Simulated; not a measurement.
# Pt4La2Sr2CuO6Ti, a composed functional: a self-consistent calculation at fixed positions

Program: an electronic-structure code (development build), plane waves with its own PAW datasets. The cell is a stack of two films. It was generated, and needn't be a real material.

## Input

Lengths are in Å, energies in eV and positions fractional. Keys for the starting density, mixing and convergence are left out.

```yaml
crystal:
  lattice:
    - [5.409991, -0.049194, -0.012207]
    - [2.74897, -4.77089, -0.085964]
    - [-0.021164, 0.1549, 9.332222]
  atoms:
    - { symbol: Pt, position: [0.315025, 0.756171, 0.379603] }
    - { symbol: Pt, position: [0.314234, 0.259793, 0.383033] }
    - { symbol: Pt, position: [0.146136, 0.59427, 0.146499] }
    - { symbol: Pt, position: [0.805946, 0.766152, 0.382967] }
    - { symbol: La, position: [0.478185, 0.930785, 0.09078] }
    - { symbol: La, position: [0.809169, 0.262077, 0.20467] }
    - { symbol: Sr, position: [0.966877, 0.238641, 0.553993] }
    - { symbol: Sr, position: [0.33129, 0.525805, 0.796173] }
    - { symbol: Cu, position: [0.995648, 0.175045, 0.917045] }
    - { symbol: O, position: [0.49046, 0.197939, 0.566455] }
    - { symbol: O, position: [0.807355, 0.565539, 0.782245] }
    - { symbol: Ti, position: [0.651876, 0.876485, 0.6758] }
    - { symbol: O, position: [0.422861, 0.754349, 0.572031] }
    - { symbol: O, position: [0.356171, 0.043525, 0.814037] }
    - { symbol: O, position: [0.870055, 0.002284, 0.779513] }
    - { symbol: O, position: [0.946322, 0.711591, 0.536029] }
kpoints:
  mp_grid: { grid: [4, 4, 2], shift: [0.5, 0.0, 0.5] }
magnetization:
  spin_polarized: false
scf:
  occupations: { method: fermi_dirac }
  lower_state_search: "off"
hamiltonian:
  pseudopotentials: { kind: paw }
  xc: { exchange: r2scan, correlation: pbe }
basis:
  ecutwfc: 500
```

## Result

- Free energy: -82328.3734 eV per cell, -5145.5233 eV per atom (its zero depends on the PAW datasets)
- Energy extrapolated to zero smearing: -82328.2768 eV per cell
- Valence electrons: 181
- k-points at the start of the run: 16
- Spin: not polarised

Electrons near each atom are the smooth valence density's integral over a sphere (radii in Å: Pt 1.40, La 1.40, Sr 1.40, Cu 1.40, O 0.95, Ti 1.40). The spheres may overlap, only waves up to 11 Å⁻¹ are summed, and the values aren't ionic charges.

| Atom | Electrons |
|---|---|
| Pt 1 | 17.44 |
| Pt 2 | 17.48 |
| Pt 3 | 17.07 |
| Pt 4 | 18.32 |
| La 5 | 8.26 |
| La 6 | 8.34 |
| Sr 7 | 8.29 |
| Sr 8 | 8.05 |
| Cu 9 | 18.90 |
| O 10 | 5.87 |
| O 11 | 5.75 |
| Ti 12 | 12.94 |
| O 13 | 5.85 |
| O 14 | 5.77 |
| O 15 | 5.76 |
| O 16 | 6.26 |

Long-wave Fourier components of the smooth valence density, as its integral over the cell times exp(-iG·r), in electrons:

| h k l | d, Å | Re | Im |
|---|---|---|---|
| 0 0 1 | 9.328 | -23.1 | -8.49 |
| 0 1 0 | 4.744 | 9.11 | 10.3 |
| 1 1 0 | 4.737 | -15.3 | 1.35 |
| 0 0 2 | 4.664 | -3.04 | 23.0 |
| 1 0 0 | 4.663 | 10.1 | -12.0 |
| 0 1 -1 | 4.287 | -11.9 | -34.0 |
| 1 1 -1 | 4.258 | 1.38 | -13.7 |
| 1 0 1 | 4.192 | 0.70 | -0.98 |
| 1 1 1 | 4.189 | 32.3 | -9.25 |
| 0 1 1 | 4.173 | 11.4 | -4.24 |
| 1 0 -1 | 4.149 | 36.7 | -2.21 |
| 0 1 -2 | 3.383 | -2.80 | -16.1 |
| 1 1 -2 | 3.357 | -13.2 | -13.4 |
| 1 0 2 | 3.319 | 16.2 | 1.80 |

This state isn't known to be the ground state.
